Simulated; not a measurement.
# Ba2Y2Mn2Te6, a composed functional: a self-consistent calculation at fixed positions

Program: an electronic-structure code (development build), plane waves with its own PAW datasets. The cell is a known structure type with other elements put in, at an estimated volume. It was generated, and needn't be a real material.

## Input

Lengths are in Å, energies in eV and positions fractional. Keys for the starting density, mixing and convergence are left out.

```yaml
crystal:
  lattice:
    - [4.461286, 0.0, 0.0]
    - [2.230643, -7.401433, 0.0]
    - [0.0, 0.0, -11.295455]
  atoms:
    - { symbol: Ba, position: [0.75483, 0.49034, 0.75] }
    - { symbol: Ba, position: [0.24517, 0.50966, 0.25] }
    - { symbol: "Y", position: [0.0, 0.0, 0.0] }
    - { symbol: "Y", position: [0.0, 0.0, 0.5] }
    - { symbol: Mn, position: [0.46833, 0.06334, 0.75] }
    - { symbol: Mn, position: [0.53167, 0.93666, 0.25] }
    - { symbol: Te, position: [0.36053, 0.27894, 0.94967] }
    - { symbol: Te, position: [0.63947, 0.72106, 0.44967] }
    - { symbol: Te, position: [0.63947, 0.72106, 0.05033] }
    - { symbol: Te, position: [0.36053, 0.27894, 0.55033] }
    - { symbol: Te, position: [0.07954, 0.84092, 0.75] }
    - { symbol: Te, position: [0.92046, 0.15908, 0.25] }
kpoints:
  mp_grid: { grid: [4, 3, 2], shift: [0.5, 0.0, 0.0] }
magnetization:
  spin_polarized: false
scf:
  occupations: { method: fermi_dirac, width: 0.0602 }
  lower_state_search: "off"
hamiltonian:
  pseudopotentials: { kind: paw }
  xc: { exchange: slater, correlation: lda }
basis:
  ecutwfc: 420
```

## Result

- Free energy: -67705.7777 eV per cell, -5642.1481 eV per atom (its zero depends on the PAW datasets)
- Energy extrapolated to zero smearing: -67705.6645 eV per cell
- Valence electrons: 168
- k-points at the start of the run: 12
- Spin: not polarised

Electrons near each atom are the smooth valence density's integral over a sphere (radii in Å: Ba 1.40, Y 1.40, Mn 1.40, Te 1.40). The spheres may overlap, only waves up to 11 Å⁻¹ are summed, and the values aren't ionic charges.

| Atom | Electrons |
|---|---|
| Ba 1 | 7.34 |
| Ba 2 | 7.34 |
| Y 3 | 8.84 |
| Y 4 | 8.84 |
| Mn 5 | 14.17 |
| Mn 6 | 14.17 |
| Te 7 | 14.19 |
| Te 8 | 14.19 |
| Te 9 | 14.19 |
| Te 10 | 14.19 |
| Te 11 | 14.21 |
| Te 12 | 14.21 |

Long-wave Fourier components of the smooth valence density, as its integral over the cell times exp(-iG·r), in electrons:

| h k l | d, Å | Re | Im |
|---|---|---|---|
| 0 1 0 | 7.401 | 33.8 | 0.00 |
| 0 1 1 | 6.191 | 5.12 | 0.00 |
| 0 1 -1 | 6.191 | -5.12 | 0.00 |
| 0 0 2 | 5.648 | -7.03 | 0.00 |
| 0 1 2 | 4.490 | -17.1 | 0.00 |
| 0 1 -2 | 4.490 | -17.1 | 0.00 |
| 1 0 0 | 4.271 | -19.2 | 0.00 |
| 1 1 0 | 4.271 | -19.2 | 0.00 |
| 1 0 1 | 3.995 | 16.7 | 0.00 |
| 1 0 -1 | 3.995 | -16.7 | 0.00 |
| 1 1 1 | 3.995 | -16.7 | 0.00 |
| 1 1 -1 | 3.995 | 16.7 | 0.00 |
| 0 2 0 | 3.701 | -12.2 | 0.00 |
| 0 2 1 | 3.517 | -9.07 | 0.00 |

This state isn't known to be the ground state.
